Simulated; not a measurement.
# Se12Sb8Sn3, PBE: a self-consistent calculation at fixed positions

Program: an electronic-structure code (development build), plane waves with its own PAW datasets. The cell is a crystal's, with a point defect. It was generated, and needn't be a real material.

## Input

Lengths are in Å, energies in eV and positions fractional. Keys for the starting density, mixing and convergence are left out.

```yaml
crystal:
  lattice:
    - [0.188599, 7.877892, 0.022923]
    - [11.767749, -1.686169, 0.054522]
    - [0.494899, -0.00922, -7.450551]
  atoms:
    - { symbol: Se, position: [0.040012, 0.175967, 0.984953] }
    - { symbol: Se, position: [0.536369, 0.170402, 0.988857] }
    - { symbol: Se, position: [0.458159, 0.828997, 0.010839] }
    - { symbol: Se, position: [0.963694, 0.828352, 0.006961] }
    - { symbol: Sb, position: [0.249398, 0.008008, 0.747512] }
    - { symbol: Sb, position: [0.75627, 0.016727, 0.747248] }
    - { symbol: Sb, position: [0.248585, 0.985475, 0.243929] }
    - { symbol: Sb, position: [0.745575, 0.985918, 0.25885] }
    - { symbol: Sb, position: [0.173406, 0.666318, 0.794236] }
    - { symbol: Sb, position: [0.673535, 0.674052, 0.789078] }
    - { symbol: Sb, position: [0.333405, 0.323665, 0.209022] }
    - { symbol: Sb, position: [0.835469, 0.322355, 0.215703] }
    - { symbol: Sn, position: [0.573964, 0.301488, 0.720444] }
    - { symbol: Sn, position: [0.416059, 0.697055, 0.284508] }
    - { symbol: Sn, position: [0.921753, 0.699951, 0.280672] }
    - { symbol: Se, position: [0.043081, 0.173884, 0.464286] }
    - { symbol: Se, position: [0.538551, 0.182679, 0.467186] }
    - { symbol: Se, position: [0.454112, 0.822428, 0.523859] }
    - { symbol: Se, position: [0.960692, 0.818525, 0.530106] }
    - { symbol: Se, position: [0.360791, 0.429208, 0.716896] }
    - { symbol: Se, position: [0.85657, 0.432413, 0.715627] }
    - { symbol: Se, position: [0.137448, 0.569587, 0.290522] }
    - { symbol: Se, position: [0.652974, 0.577795, 0.281378] }
kpoints:
  mp_grid: { grid: [3, 2, 3], shift: [0.0, 0.5, 0.5] }
magnetization:
  spin_polarized: false
scf:
  occupations: { method: fermi_dirac }
  lower_state_search: "off"
hamiltonian:
  pseudopotentials: { kind: paw }
  xc: pbe
total_charge: 1
basis:
  ecutwfc: 420
```

## Result

- Free energy: -135579.1157 eV per cell, -5894.7442 eV per atom (its zero depends on the PAW datasets)
- Energy extrapolated to zero smearing: -135578.8727 eV per cell
- Valence electrons: 353
- k-points at the start of the run: 9
- Spin: not polarised

Electrons near each atom are the smooth valence density's integral over a sphere (radii in Å: Se 1.40, Sb 1.40, Sn 1.40). The spheres may overlap, only waves up to 11 Å⁻¹ are summed, and the values aren't ionic charges.

| Atom | Electrons |
|---|---|
| Se 1 | 14.62 |
| Se 2 | 14.88 |
| Se 3 | 14.89 |
| Se 4 | 14.88 |
| Sb 5 | 12.70 |
| Sb 6 | 12.72 |
| Sb 7 | 12.70 |
| Sb 8 | 12.70 |
| Sb 9 | 12.70 |
| Sb 10 | 12.68 |
| Sb 11 | 12.71 |
| Sb 12 | 12.70 |
| Sn 13 | 12.49 |
| Sn 14 | 12.48 |
| Sn 15 | 12.55 |
| Se 16 | 14.63 |
| Se 17 | 14.91 |
| Se 18 | 14.94 |
| Se 19 | 14.92 |
| Se 20 | 14.90 |
| Se 21 | 14.78 |
| Se 22 | 15.05 |
| Se 23 | 15.09 |

Long-wave Fourier components of the smooth valence density, as its integral over the cell times exp(-iG·r), in electrons:

| h k l | d, Å | Re | Im |
|---|---|---|---|
| 0 1 0 | 11.783 | 17.9 | 13.0 |
| 1 0 0 | 7.825 | -9.51 | 4.44 |
| 0 0 1 | 7.453 | -6.82 | -12.5 |
| 1 -1 0 | 6.905 | -2.60 | -14.1 |
| 0 1 1 | 6.481 | 21.4 | -0.86 |
| 1 1 0 | 6.190 | 7.56 | 8.25 |
| 0 1 -1 | 6.131 | -1.98 | -4.71 |
| 0 2 0 | 5.891 | -39.2 | -8.39 |
| 1 0 1 | 5.410 | -3.38 | -12.2 |
| 1 0 -1 | 5.384 | 6.27 | 7.75 |
| 1 -1 -1 | 5.147 | -10.3 | 2.05 |
| 1 -2 0 | 4.999 | 9.77 | 3.40 |
| 1 -1 1 | 4.987 | 11.3 | 1.49 |
| 1 1 1 | 4.848 | -10.7 | 7.64 |

This state isn't known to be the ground state.
